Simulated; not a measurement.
# TaF3Ir2P, a composed functional: a self-consistent calculation at fixed positions

Program: an electronic-structure code (development build), plane waves with its own PAW datasets. The cell is a stack of two films. It was generated, and needn't be a real material.

## Input

Lengths are in Å, energies in eV and positions fractional. Keys for the starting density, mixing and convergence are left out.

```yaml
crystal:
  lattice:
    - [3.981658, 0.007265, -0.024393]
    - [-0.007265, -3.847351, 0.004866]
    - [-0.045089, -0.008994, 7.285843]
  atoms:
    - { symbol: Ta, position: [0.159719, 0.074036, 0.13603] }
    - { symbol: F, position: [0.650148, 0.069886, 0.134218] }
    - { symbol: F, position: [0.167956, 0.065384, 0.405045] }
    - { symbol: F, position: [0.159545, 0.557672, 0.128306] }
    - { symbol: Ir, position: [0.138748, 0.867875, 0.685143] }
    - { symbol: Ir, position: [0.6329, 0.356874, 0.67846] }
    - { symbol: P, position: [0.650584, 0.874163, 0.884273] }
kpoints:
  mp_grid: { grid: [5, 5, 3], shift: [0.0, 0.5, 0.0] }
magnetization:
  spin_polarized: false
scf:
  occupations: { method: methfessel_paxton, width: 0.0268 }
  lower_state_search: "off"
hamiltonian:
  pseudopotentials: { kind: paw }
  xc:
    exchange: { pbe: { weight: 1.0, kappa: 0.988, mu: 0.1859 } }
    correlation: { pbe: { weight: 1.0, beta: 0.0513 } }
basis:
  ecutwfc: 420
```

## Result

- Free energy: -36862.8573 eV per cell, -5266.1225 eV per atom (its zero depends on the PAW datasets)
- Energy extrapolated to zero smearing: -36862.8573 eV per cell
- Valence electrons: 73
- k-points at the start of the run: 38
- Spin: not polarised

Electrons near each atom are the smooth valence density's integral over a sphere (radii in Å: Ta 1.40, F 0.96, Ir 1.40, P 1.39). The spheres may overlap, only waves up to 11 Å⁻¹ are summed, and the values aren't ionic charges.

| Atom | Electrons |
|---|---|
| Ta 1 | 11.89 |
| F 2 | 6.88 |
| F 3 | 6.73 |
| F 4 | 6.86 |
| Ir 5 | 15.90 |
| Ir 6 | 15.89 |
| P 7 | 5.06 |

Long-wave Fourier components of the smooth valence density, as its integral over the cell times exp(-iG·r), in electrons:

| h k l | d, Å | Re | Im |
|---|---|---|---|
| 0 0 1 | 7.285 | 1.19 | 8.94 |
| 1 0 0 | 3.981 | 5.29 | -10.6 |
| 0 1 0 | 3.847 | 15.1 | -5.16 |
| 0 0 2 | 3.643 | -14.8 | -28.9 |
| 1 0 -1 | 3.512 | 8.16 | 6.30 |
| 1 0 1 | 3.476 | -8.85 | -4.53 |
| 0 1 1 | 3.405 | -3.86 | -5.06 |
| 0 1 -1 | 3.399 | 5.84 | 7.58 |
| 1 -1 0 | 2.772 | -1.89 | -17.2 |
| 1 1 0 | 2.762 | 15.9 | -0.48 |
| 1 0 -2 | 2.704 | 2.17 | 0.19 |
| 1 0 2 | 2.671 | -1.18 | -1.27 |
| 0 1 2 | 2.648 | -2.41 | 0.29 |
| 0 1 -2 | 2.642 | 2.54 | -0.51 |

This state isn't known to be the ground state.
